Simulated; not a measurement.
# N4Be4Ca2, r2SCAN: a self-consistent calculation at fixed positions

Program: an electronic-structure code (development build), plane waves with its own PAW datasets. The cell is a slab in vacuum. It was generated, and needn't be a real material.

## Input

Lengths are in Å, energies in eV and positions fractional. Keys for the starting density, mixing and convergence are left out.

```yaml
crystal:
  lattice:
    - [5.246935, 0.0, 0.0]
    - [2.532066, 4.519099, 0.0]
    - [0.0, 0.0, 19.91694923]
  atoms:
    - { symbol: "N", position: [0.783031, 0.491439, 0.46466301] }
    - { symbol: "N", position: [0.235221, 0.901867, 0.42967666] }
    - { symbol: "N", position: [0.559825, 0.986324, 0.53515609] }
    - { symbol: "N", position: [0.1239, 0.556703, 0.5697619] }
    - { symbol: Be, position: [0.421866, 0.293086, 0.57975625] }
    - { symbol: Be, position: [0.831683, 0.679592, 0.52462335] }
    - { symbol: Be, position: [0.927047, 0.184184, 0.42024375] }
    - { symbol: Be, position: [0.510007, 0.794576, 0.47266094] }
    - { symbol: Ca, position: [0.006637, 0.103067, 0.55079519] }
    - { symbol: Ca, position: [0.332958, 0.365032, 0.44796876] }
kpoints:
  mp_grid: { grid: [4, 4, 1], shift: [0.5, 0.5, 0.0] }
magnetization:
  spin_polarized: false
scf:
  occupations: { method: fermi_dirac }
hamiltonian:
  pseudopotentials: { kind: paw }
  xc: r2scan
basis:
  ecutwfc: 500
efield:
  axis: 3
  dipole_correction: true
```

## Result

- Free energy: -5562.0815 eV per cell, -556.2082 eV per atom (its zero depends on the PAW datasets)
- Energy extrapolated to zero smearing: -5562.0809 eV per cell
- Valence electrons: 48
- k-points at the start of the run: 8
- Spin: not polarised

Electrons near each atom are the smooth valence density's integral over a sphere (radii in Å: N 1.02, Be 1.31, Ca 1.40). The spheres may overlap, only waves up to 11 Å⁻¹ are summed, and the values aren't ionic charges.

| Atom | Electrons |
|---|---|
| N 1 | 5.14 |
| N 2 | 4.98 |
| N 3 | 5.11 |
| N 4 | 4.98 |
| Be 5 | 3.30 |
| Be 6 | 4.29 |
| Be 7 | 3.05 |
| Be 8 | 4.48 |
| Ca 9 | 8.51 |
| Ca 10 | 8.52 |

Long-wave Fourier components of the smooth valence density, as its integral over the cell times exp(-iG·r), in electrons:

| h k l | d, Å | Re | Im |
|---|---|---|---|
| 0 0 1 | 19.917 | -44.6 | -0.12 |
| 0 0 2 | 9.959 | 35.3 | 0.19 |
| 0 0 3 | 6.639 | -22.6 | -0.20 |
| 0 0 4 | 4.979 | 9.46 | 0.13 |
| 1 0 0 | 4.577 | 3.67 | -7.65 |
| 0 1 0 | 4.519 | 0.38 | -5.11 |
| 1 1 0 | 4.498 | -1.71 | -0.90 |
| 1 0 1 | 4.461 | -4.78 | 9.53 |
| 1 0 -1 | 4.461 | -1.57 | 3.65 |
| 0 1 1 | 4.407 | -0.38 | 6.28 |
| 0 1 -1 | 4.407 | -0.38 | 3.48 |
| 1 1 1 | 4.387 | -0.10 | -0.04 |
| 1 1 -1 | 4.387 | 3.76 | 2.03 |
| 1 0 2 | 4.159 | 4.76 | -9.11 |

This state isn't known to be the ground state.
